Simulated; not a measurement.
# DyCl2, PBE +U with spin-orbit coupling: a self-consistent calculation at fixed positions

Program: an electronic-structure code (development build), plane waves with its own PAW datasets. The cell is a known structure type with other elements put in, at an estimated volume, with no exact symmetry. It was generated, and needn't be a real material.

## Input

Lengths are in Å, energies in eV and positions fractional. Keys for the starting density, mixing and convergence are left out.

```yaml
crystal:
  lattice:
    - [0.0, 3.3974899, 3.3974899]
    - [3.3974899, 0.0, 3.3974899]
    - [3.3974899, 3.3974899, 0.0]
  atoms:
    - { symbol: Dy, position: [0.006387821, 0.999782614, 0.995643921] }
    - { symbol: Cl, position: [0.250611331, 0.251847473, 0.242679135] }
    - { symbol: Cl, position: [0.739574625, 0.753699088, 0.757977724] }
kpoints:
  mp_grid: { grid: [5, 5, 5], shift: [0.0, 0.0, 0.0] }
magnetization:
  noncollinear: true
  spin_orbit: true
scf:
  occupations: { method: fermi_dirac, width: 0.019 }
hamiltonian:
  pseudopotentials: { kind: paw_fr }
  xc: pbe
  hubbard:
    projectors: all-electron-ortho-atomic
    sites: [{ species: Dy, l: f, u_eff: 3.72 }]
basis:
  ecutwfc: 420
```

## Result

- Free energy: -12779.9563 eV per cell, -4259.9854 eV per atom (its zero depends on the PAW datasets)
- Energy extrapolated to zero smearing: -12779.9563 eV per cell
- Valence electrons: 34
- k-points at the start of the run: 63
- Spin: spinor wavefunctions, with every site's spin moment under 0.01 μB

Electrons near each atom are the smooth valence density's integral over a sphere (radii in Å: Dy 1.40, Cl 1.28). The spheres may overlap, only waves up to 11 Å⁻¹ are summed, and the values aren't ionic charges.

| Atom | Electrons |
|---|---|
| Dy 1 | 17.88 |
| Cl 2 | 6.27 |
| Cl 3 | 6.27 |

Eigenvalues of the Hubbard occupation matrices (spin and orbital together):

- Dy 1 4f: 0.00 0.00 0.01 0.01 1.00 1.00 1.00 1.00 1.00 1.00 1.00 1.00 1.00 1.00

Long-wave Fourier components of the smooth valence density, as the integral over the cell of the density times exp(-iG·r), in electrons:

| h k l | d, Å | Re | Im |
|---|---|---|---|
| 0 0 1 | 3.923 | 15.4 | 0.41 |
| 0 1 0 | 3.923 | 15.0 | 0.02 |
| 1 0 0 | 3.923 | 14.6 | -0.61 |
| 1 1 1 | 3.923 | 14.7 | -0.17 |
| 0 1 1 | 3.397 | 5.52 | 0.57 |
| 1 0 1 | 3.397 | 5.52 | -0.42 |
| 1 1 0 | 3.397 | 5.51 | -0.66 |
| 0 1 -1 | 2.402 | 15.5 | -0.35 |
| 1 0 -1 | 2.402 | 15.5 | -0.57 |
| 1 1 2 | 2.402 | 15.5 | 0.22 |
| 1 2 1 | 2.402 | 15.5 | -0.14 |
| 1 -1 0 | 2.402 | 15.5 | -0.22 |
| 2 1 1 | 2.402 | 15.5 | -0.35 |
| 1 1 -1 | 2.049 | 8.84 | -0.60 |

A later search on this cell and these settings reached a state 924 meV per atom lower, so the state above isn't the ground state. An open f shell has many self-consistent states, and a run often ends in a higher one.
